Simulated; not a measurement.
# Si2LuRh2, r2SCAN: a self-consistent calculation at fixed positions

Program: an electronic-structure code (development build), plane waves with its own PAW datasets. The cell is a slab in vacuum. It was generated, and needn't be a real material.

## Input

Lengths are in Å, energies in eV and positions fractional. Keys for the starting density, mixing and convergence are left out.

```yaml
crystal:
  lattice:
    - [3.955471, 0.0, 0.0]
    - [1.798345, 7.855738, 0.0]
    - [0.0, 0.0, 18.31948824]
  atoms:
    - { symbol: Si, position: [0.24966, 0.510497, 0.51322569] }
    - { symbol: Si, position: [0.563327, 0.879217, 0.4897963] }
    - { symbol: Lu, position: [0.884914, 0.202813, 0.49921604] }
    - { symbol: Rh, position: [0.119226, 0.794146, 0.53601324] }
    - { symbol: Rh, position: [0.729703, 0.600462, 0.46398676] }
kpoints:
  mp_grid: { grid: [5, 3, 1], shift: [0.0, 0.5, 0.0] }
magnetization:
  spin_polarized: false
scf:
  occupations: { method: fermi_dirac }
  lower_state_search: "off"
hamiltonian:
  pseudopotentials: { kind: paw }
  xc: r2scan
efield:
  axis: 3
  dipole_correction: true
basis:
  ecutwfc: 500
```

## Result

- Free energy: -28850.1740 eV per cell, -5770.0348 eV per atom (its zero depends on the PAW datasets)
- Energy extrapolated to zero smearing: -28850.0956 eV per cell
- Valence electrons: 67
- k-points at the start of the run: 8
- Spin: not polarised

Electrons near each atom are the smooth valence density's integral over a sphere (radii in Å: Si 1.40, Lu 1.40, Rh 1.40). The spheres may overlap, only waves up to 11 Å⁻¹ are summed, and the values aren't ionic charges.

| Atom | Electrons |
|---|---|
| Si 1 | 3.74 |
| Si 2 | 3.82 |
| Lu 3 | 22.57 |
| Rh 4 | 16.53 |
| Rh 5 | 16.51 |

Long-wave Fourier components of the smooth valence density, as its integral over the cell times exp(-iG·r), in electrons:

| h k l | d, Å | Re | Im |
|---|---|---|---|
| 0 0 1 | 18.320 | -65.0 | -0.05 |
| 0 0 2 | 9.160 | 59.5 | 0.10 |
| 0 1 0 | 7.856 | -2.65 | 5.05 |
| 0 1 1 | 7.220 | 1.07 | -0.90 |
| 0 1 -1 | 7.220 | 3.64 | -7.60 |
| 0 0 3 | 6.106 | -51.5 | -0.16 |
| 0 1 2 | 5.963 | 0.89 | -4.28 |
| 0 1 -2 | 5.963 | -3.95 | 8.30 |
| 0 1 3 | 4.821 | -2.95 | 9.78 |
| 0 1 -3 | 4.821 | 3.62 | -7.25 |
| 0 0 4 | 4.580 | 42.3 | 0.23 |
| 0 1 4 | 3.957 | 4.87 | -14.9 |
| 0 1 -4 | 3.957 | -2.81 | 4.85 |
| 0 2 0 | 3.928 | -20.9 | -14.5 |

This state isn't known to be the ground state.
